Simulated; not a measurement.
# HPd3Tm, PBE +U: a self-consistent calculation at fixed positions

Program: an electronic-structure code (development build), plane waves with its own PAW datasets. The cell is a known structure type with other elements put in, then strained and with its atoms displaced. It was generated, and needn't be a real material.

## Input

Lengths are in Å, energies in eV and positions fractional. Keys for the starting density, mixing and convergence are left out.

```yaml
crystal:
  lattice:
    - [4.075323, 0.005675, -0.000699]
    - [0.005675, 4.068202, -0.01453]
    - [-0.000699, -0.01453, 4.068884]
  atoms:
    - { symbol: H, position: [0.49334, 0.502186, 0.511965] }
    - { symbol: Pd, position: [0.011814, 0.502599, 0.507182], spin: 1, spin_axis: [-0.00017, -0.00357, 0.99999] }
    - { symbol: Pd, position: [0.482982, 0.993517, 0.500862], spin: -1, spin_axis: [-0.00017, -0.00357, 0.99999] }
    - { symbol: Pd, position: [0.515882, 0.500295, 0.997382], spin: 1, spin_axis: [-0.00017, -0.00357, 0.99999] }
    - { symbol: Tm, position: [0.991521, 0.997314, 0.027692], spin: -2, spin_axis: [-0.00017, -0.00357, 0.99999] }
kpoints:
  mp_grid: { grid: [5, 5, 5], shift: [0.0, 0.5, 0.5] }
magnetization:
  noncollinear: true
  spin_orbit: false
scf:
  occupations: { method: fermi_dirac }
hamiltonian:
  pseudopotentials: { kind: paw }
  xc: pbe
  hubbard:
    projectors: all-electron-ortho-atomic
    sites: [{ species: Tm, l: f, u_eff: 4.65 }]
basis:
  ecutwfc: 420
```

## Result

- Free energy: -33848.3651 eV per cell, -6769.6730 eV per atom (its zero depends on the PAW datasets)
- Energy extrapolated to zero smearing: -33848.3338 eV per cell
- Valence electrons: 78
- k-points at the start of the run: 125
- Spin: spinor wavefunctions
- Total spin moment of the cell: about (0.0, 0.0, -1.8) μB

Electrons near each atom are the smooth valence density's integral over a sphere (radii in Å: H 0.66, Pd 1.40, Tm 1.40). The spheres may overlap, only waves up to 11 Å⁻¹ are summed, and the values aren't ionic charges. The spin moments are the program's own, under a smooth weight round each atom that overlaps its neighbours', so an atom can show some of a neighbour's spin and they needn't add up to the total.

| Atom | Electrons | Spin moment (x, y, z), μB |
|---|---|---|
| H 1 | 0.61 | 0.00, 0.00, 0.00 |
| Pd 2 | 17.43 | 0.00, 0.00, 0.00 |
| Pd 3 | 17.43 | 0.00, 0.00, 0.00 |
| Pd 4 | 17.43 | 0.00, 0.00, 0.00 |
| Tm 5 | 21.00 | 0.00, 0.01, -1.71 |

Eigenvalues of the Hubbard occupation matrices (spin and orbital together):

- Tm 5 4f: 0.01 0.27 1.00 1.00 1.00 1.00 1.00 1.00 1.00 1.00 1.00 1.00 1.00 1.00

Long-wave Fourier components of the smooth valence density, as its integral over the cell times exp(-iG·r), in electrons:

| h k l | d, Å | Re | Im |
|---|---|---|---|
| 1 0 0 | 4.075 | 3.46 | -0.21 |
| 0 0 1 | 4.069 | 3.12 | -2.16 |
| 0 1 0 | 4.068 | 3.36 | 1.15 |
| 0 1 -1 | 2.887 | 4.28 | 2.96 |
| 1 1 0 | 2.883 | 4.63 | -0.70 |
| 1 0 -1 | 2.880 | 4.16 | 6.43 |
| 1 0 1 | 2.879 | 4.49 | 1.57 |
| 1 -1 0 | 2.875 | 4.53 | -0.61 |
| 0 1 1 | 2.867 | 4.35 | -3.70 |
| 1 1 -1 | 2.358 | 39.9 | 3.05 |
| 1 -1 1 | 2.353 | 40.1 | -2.94 |
| 1 1 1 | 2.347 | 39.9 | -2.06 |
| 1 -1 -1 | 2.343 | 39.8 | 2.17 |
| 2 0 0 | 2.038 | 34.4 | 0.25 |

This state isn't known to be the ground state. An open f shell has many self-consistent states, and a run often ends in a higher one.
